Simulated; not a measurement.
# NdCuGa3, a composed functional: a self-consistent calculation at fixed positions

Program: an electronic-structure code (development build), plane waves with its own PAW datasets. The cell matches entry 4344614 of the Crystallography Open Database, at 0.973 times its volume per atom.

## Input

Lengths are in Å, energies in eV and positions fractional. Keys for the starting density, mixing and convergence are left out.

```yaml
crystal:
  lattice:
    - [-2.08216839, 2.08216839, 5.16087388]
    - [2.08216839, -2.08216839, 5.16087388]
    - [2.08216839, 2.08216839, -5.16087388]
  atoms:
    - { symbol: Nd, position: [0.1276, 0.1276, 0.0] }
    - { symbol: Cu, position: [0.5153, 0.5153, 0.0] }
    - { symbol: Ga, position: [0.87958, 0.37958, 0.5] }
    - { symbol: Ga, position: [0.37958, 0.87958, 0.5] }
    - { symbol: Ga, position: [0.7422, 0.7422, 0.0] }
kpoints:
  mp_grid: { grid: [5, 5, 6], shift: [0.5, 0.5, 0.0] }
magnetization:
  spin_polarized: false
scf:
  occupations: { method: fermi_dirac }
  lower_state_search: "off"
hamiltonian:
  pseudopotentials: { kind: paw }
  xc: { exchange: pbe, correlation: pbe }
basis:
  ecutwfc: 420
```

## Result

- Free energy: -25305.9859 eV per cell, -5061.1972 eV per atom (its zero depends on the PAW datasets)
- Energy extrapolated to zero smearing: -25305.6642 eV per cell
- Valence electrons: 72
- k-points at the start of the run: 48
- Spin: not polarised

Electrons near each atom are the smooth valence density's integral over a sphere (radii in Å: Nd 1.40, Cu 1.40, Ga 1.40). The spheres may overlap, only waves up to 11 Å⁻¹ are summed, and the values aren't ionic charges.

| Atom | Electrons |
|---|---|
| Nd 1 | 11.52 |
| Cu 2 | 18.87 |
| Ga 3 | 12.31 |
| Ga 4 | 12.31 |
| Ga 5 | 12.48 |

Long-wave Fourier components of the smooth valence density, as the integral over the cell of the density times exp(-iG·r), in electrons:

| h k l | d, Å | Re | Im |
|---|---|---|---|
| 1 1 -1 | 5.161 | 6.65 | 7.61 |
| 0 1 0 | 3.862 | -10.6 | 5.68 |
| 0 1 -1 | 3.862 | -10.6 | 5.68 |
| 1 0 0 | 3.862 | -10.6 | 5.68 |
| 1 0 -1 | 3.862 | -10.6 | 5.68 |
| 0 0 1 | 2.945 | 11.7 | 0.00 |
| 1 -1 0 | 2.945 | 11.7 | 0.00 |
| 1 2 -1 | 2.652 | -15.9 | -8.17 |
| 1 2 -2 | 2.652 | -15.9 | -8.17 |
| 2 1 -1 | 2.652 | -15.9 | -8.17 |
| 2 1 -2 | 2.652 | -15.9 | -8.17 |
| 2 2 -2 | 2.580 | -1.04 | -1.20 |
| 0 2 -1 | 2.558 | 3.80 | -25.0 |
| 1 1 0 | 2.558 | 3.80 | -25.0 |

This state isn't known to be the ground state. Spin polarisation was switched off, and a magnetic state may lie much lower.
